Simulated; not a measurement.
# Mn2Ti2O6, a composed functional +U: a self-consistent calculation at fixed positions

Program: an electronic-structure code (development build), plane waves with its own PAW datasets. The cell is a slab in vacuum. It was generated, and needn't be a real material.

## Input

Lengths are in Å, energies in eV and positions fractional. Keys for the starting density, mixing and convergence are left out.

```yaml
crystal:
  lattice:
    - [5.24203, 0.0, 0.0]
    - [0.045546, 5.475743, 0.0]
    - [0.0, 0.0, 19.2373407]
  atoms:
    - { symbol: Mn, position: [0.650481, 0.170746, 0.53889167], spin: 4.5 }
    - { symbol: Mn, position: [0.143745, 0.665176, 0.54181772], spin: -4.5 }
    - { symbol: Ti, position: [0.131062, 0.134791, 0.45421175], spin: 1.0 }
    - { symbol: Ti, position: [0.624267, 0.62291, 0.45934483], spin: -1.0 }
    - { symbol: O, position: [0.44319, 0.27809, 0.44184901] }
    - { symbol: O, position: [0.520066, 0.574245, 0.55815099] }
    - { symbol: O, position: [0.920011, 0.389367, 0.4795376] }
    - { symbol: O, position: [0.243901, 0.065631, 0.5521855] }
    - { symbol: O, position: [0.846811, 0.893894, 0.48652582] }
    - { symbol: O, position: [0.329976, 0.785774, 0.4424999] }
kpoints:
  mp_grid: { grid: [4, 4, 1], shift: [0.5, 0.5, 0.0] }
magnetization:
  spin_polarized: true
scf:
  occupations: { method: fermi_dirac }
hamiltonian:
  pseudopotentials: { kind: paw }
  xc: { exchange: r2scan, correlation: pbesol }
  hubbard:
    projectors: all-electron-ortho-atomic
    sites:
      - { species: Mn, l: d, u_eff: 3.92 }
      - { species: Ti, l: d, u_eff: 1.61 }
efield:
  axis: 3
  dipole_correction: true
  amplitude: 0.242
basis:
  ecutwfc: 500
```

## Result

- Free energy: -16254.0650 eV per cell, -1625.4065 eV per atom (its zero depends on the PAW datasets)
- Energy extrapolated to zero smearing: -16254.0650 eV per cell
- Valence electrons: 90
- k-points at the start of the run: 8
- Spin: collinear
- Total spin moment of the cell: about 0.0 μB

Electrons near each atom are the smooth valence density's integral over a sphere (radii in Å: Mn 1.40, Ti 1.40, O 0.95). The spheres may overlap, only waves up to 11 Å⁻¹ are summed, and the values aren't ionic charges. The spin moments are the program's own, from other spheres that don't overlap.

| Atom | Electrons | Spin moment, μB |
|---|---|---|
| Mn 1 | 13.91 | 4.20 |
| Mn 2 | 13.90 | -4.16 |
| Ti 3 | 11.63 | 0.00 |
| Ti 4 | 11.58 | -0.01 |
| O 5 | 5.75 | 0.01 |
| O 6 | 5.65 | 0.00 |
| O 7 | 5.84 | 0.01 |
| O 8 | 5.63 | 0.00 |
| O 9 | 5.79 | -0.01 |
| O 10 | 5.75 | -0.02 |

Long-wave Fourier components of the smooth valence density, as its integral over the cell times exp(-iG·r), in electrons:

| h k l | d, Å | Re | Im |
|---|---|---|---|
| 0 0 1 | 19.237 | -85.7 | -0.34 |
| 0 0 2 | 9.619 | 73.6 | 0.49 |
| 0 0 3 | 6.412 | -55.9 | -0.34 |
| 0 1 0 | 5.476 | -0.40 | -0.61 |
| 0 1 1 | 5.266 | -0.55 | 0.29 |
| 0 1 -1 | 5.266 | 1.19 | 0.90 |
| 1 0 0 | 5.242 | -5.41 | -4.71 |
| 1 0 1 | 5.058 | 4.20 | 4.04 |
| 1 0 -1 | 5.058 | 4.93 | 3.67 |
| 0 0 4 | 4.809 | 35.5 | -0.08 |
| 0 1 2 | 4.759 | 1.43 | -0.06 |
| 0 1 -2 | 4.759 | -1.66 | -1.01 |
| 1 0 2 | 4.603 | -1.71 | -1.72 |
| 1 0 -2 | 4.603 | -2.75 | -1.26 |

This state isn't known to be the ground state.
